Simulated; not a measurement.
# Sm4Ni8Si8, PBE: a self-consistent calculation at fixed positions

Program: an electronic-structure code (development build), plane waves with its own PAW datasets. The cell is a slab in vacuum. It was generated, and needn't be a real material.

## Input

Lengths are in Å, energies in eV and positions fractional. Keys for the starting density, mixing and convergence are left out.

```yaml
crystal:
  lattice:
    - [5.491158, 0.0, 0.0]
    - [2.680859, 4.914805, 0.0]
    - [0.0, 0.0, 23.380367]
  atoms:
    - { symbol: Sm, position: [0.633212, 0.633033, 0.09323] }
    - { symbol: Sm, position: [0.142703, 0.123678, 0.213355] }
    - { symbol: Sm, position: [0.636331, 0.64266, 0.335457] }
    - { symbol: Sm, position: [0.149321, 0.148505, 0.455229] }
    - { symbol: Ni, position: [0.623939, 0.126088, 0.032004] }
    - { symbol: Ni, position: [0.138693, 0.628377, 0.150634] }
    - { symbol: Ni, position: [0.640709, 0.120728, 0.274216] }
    - { symbol: Ni, position: [0.131694, 0.643065, 0.39992] }
    - { symbol: Ni, position: [0.122058, 0.610216, 0.030727] }
    - { symbol: Ni, position: [0.629521, 0.146613, 0.150208] }
    - { symbol: Ni, position: [0.139035, 0.649975, 0.273994] }
    - { symbol: Ni, position: [0.634681, 0.155931, 0.39904] }
    - { symbol: Si, position: [0.001336, 0.994211, 0.090855] }
    - { symbol: Si, position: [0.50725, 0.487418, 0.2166] }
    - { symbol: Si, position: [0.007895, 0.00678, 0.336034] }
    - { symbol: Si, position: [0.512649, 0.524822, 0.458426] }
    - { symbol: Si, position: [0.266421, 0.246742, 0.090106] }
    - { symbol: Si, position: [0.787012, 0.754321, 0.213025] }
    - { symbol: Si, position: [0.274093, 0.269239, 0.336964] }
    - { symbol: Si, position: [0.77314, 0.771136, 0.455626] }
kpoints:
  mp_grid: { grid: [4, 4, 1], shift: [0.0, 0.0, 0.0] }
magnetization:
  spin_polarized: false
scf:
  occupations: { method: fermi_dirac }
  lower_state_search: "off"
hamiltonian:
  pseudopotentials: { kind: paw }
  xc: pbe
basis:
  ecutwfc: 420
```

## Result

- Free energy: -84774.0695 eV per cell, -4238.7035 eV per atom (its zero depends on the PAW datasets)
- Energy extrapolated to zero smearing: -84772.3762 eV per cell
- Valence electrons: 240
- k-points at the start of the run: 10
- Spin: not polarised

Electrons near each atom are the smooth valence density's integral over a sphere (radii in Å: Sm 1.40, Ni 1.38, Si 1.40). The spheres may overlap, only waves up to 11 Å⁻¹ are summed, and the values aren't ionic charges.

| Atom | Electrons |
|---|---|
| Sm 1 | 13.72 |
| Sm 2 | 13.73 |
| Sm 3 | 13.75 |
| Sm 4 | 13.70 |
| Ni 5 | 17.53 |
| Ni 6 | 17.98 |
| Ni 7 | 18.01 |
| Ni 8 | 18.01 |
| Ni 9 | 17.45 |
| Ni 10 | 17.98 |
| Ni 11 | 18.04 |
| Ni 12 | 17.97 |
| Si 13 | 3.66 |
| Si 14 | 3.73 |
| Si 15 | 3.68 |
| Si 16 | 3.36 |
| Si 17 | 3.75 |
| Si 18 | 3.70 |
| Si 19 | 3.65 |
| Si 20 | 3.47 |

Long-wave Fourier components of the smooth valence density, as its integral over the cell times exp(-iG·r), in electrons:

| h k l | d, Å | Re | Im |
|---|---|---|---|
| 0 0 1 | 23.380 | 12.0 | -155 |
| 0 0 2 | 11.690 | -4.35 | -1.64 |
| 0 0 3 | 7.793 | 11.9 | -52.2 |
| 0 0 4 | 5.845 | -6.70 | -1.05 |
| 0 1 0 | 4.915 | -1.01 | -0.70 |
| 1 0 0 | 4.821 | -1.30 | -1.05 |
| 0 1 1 | 4.810 | -4.70 | 5.29 |
| 0 1 -1 | 4.810 | -8.26 | 5.55 |
| 1 1 0 | 4.767 | 6.03 | 80.2 |
| 1 0 1 | 4.721 | -5.30 | 8.41 |
| 1 0 -1 | 4.721 | -6.12 | 4.97 |
| 0 0 5 | 4.676 | 16.6 | -29.7 |
| 1 1 1 | 4.671 | 48.6 | 16.7 |
| 1 1 -1 | 4.671 | -52.8 | 31.4 |

This state isn't known to be the ground state.
